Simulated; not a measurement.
# K4P4Na2In2, r2SCAN: a self-consistent calculation at fixed positions

Program: an electronic-structure code (development build), plane waves with its own PAW datasets. The cell matches entry 8104515 of the Crystallography Open Database, at 1.016 times its volume per atom.

## Input

Lengths are in Å, energies in eV and positions fractional. Keys for the starting density, mixing and convergence are left out.

```yaml
crystal:
  lattice:
    - [0.0, 0.0, 6.661933]
    - [6.683647, 0.0, 0.0]
    - [3.341824, 7.486971, -3.330966]
  atoms:
    - { symbol: K, position: [0.82266, 0.41528, 0.64532] }
    - { symbol: K, position: [0.17734, 0.58472, 0.35468] }
    - { symbol: K, position: [0.67734, 0.0606, 0.35468] }
    - { symbol: K, position: [0.32266, 0.9394, 0.64532] }
    - { symbol: P, position: [0.59868, 0.6155, 0.19736] }
    - { symbol: P, position: [0.40132, 0.3845, 0.80264] }
    - { symbol: P, position: [0.90132, 0.81286, 0.80264] }
    - { symbol: P, position: [0.09868, 0.18714, 0.19736] }
    - { symbol: Na, position: [0.25, 0.0, 0.0] }
    - { symbol: Na, position: [0.75, 0.0, 0.0] }
    - { symbol: In, position: [0.75, 0.5, 0.0] }
    - { symbol: In, position: [0.25, 0.5, 0.0] }
kpoints:
  mp_grid: { grid: [3, 3, 3], shift: [0.0, 0.0, 0.5] }
magnetization:
  spin_polarized: false
scf:
  occupations: { method: fermi_dirac }
  lower_state_search: "off"
hamiltonian:
  pseudopotentials: { kind: paw }
  xc: r2scan
basis:
  ecutwfc: 500
```

## Result

- Free energy: -23414.4769 eV per cell, -1951.2064 eV per atom (its zero depends on the PAW datasets)
- Energy extrapolated to zero smearing: -23414.4769 eV per cell
- Valence electrons: 100
- k-points at the start of the run: 8
- Spin: not polarised

Electrons near each atom are the smooth valence density's integral over a sphere (radii in Å: K 1.40, P 1.39, Na 1.40, In 1.40). The spheres may overlap, only waves up to 11 Å⁻¹ are summed, and the values aren't ionic charges.

| Atom | Electrons |
|---|---|
| K 1 | 7.83 |
| K 2 | 7.83 |
| K 3 | 7.83 |
| K 4 | 7.83 |
| P 5 | 4.41 |
| P 6 | 4.41 |
| P 7 | 4.41 |
| P 8 | 4.41 |
| Na 9 | 8.33 |
| Na 10 | 8.33 |
| In 11 | 11.49 |
| In 12 | 11.49 |

Long-wave Fourier components of the smooth valence density, as its integral over the cell times exp(-iG·r), in electrons:

| h k l | d, Å | Re | Im |
|---|---|---|---|
| 0 0 1 | 7.487 | 26.6 | 0.00 |
| 0 1 0 | 6.103 | -7.96 | 0.00 |
| 0 1 1 | 6.103 | -7.96 | 0.00 |
| 0 1 2 | 3.999 | -4.56 | 0.00 |
| 0 1 -1 | 3.999 | -4.56 | 0.00 |
| 1 1 1 | 3.992 | 8.44 | 0.00 |
| 1 -1 0 | 3.992 | -8.44 | 0.00 |
| 1 -1 -2 | 3.992 | 8.44 | 0.00 |
| 1 1 -1 | 3.992 | -8.44 | 0.00 |
| 0 0 2 | 3.744 | 17.4 | 0.00 |
| 0 2 1 | 3.342 | 0.40 | 0.00 |
| 2 0 -1 | 3.331 | 1.02 | 0.00 |
| 0 2 0 | 3.052 | 38.9 | 0.00 |
| 0 2 2 | 3.052 | 38.9 | 0.00 |

This state isn't known to be the ground state.
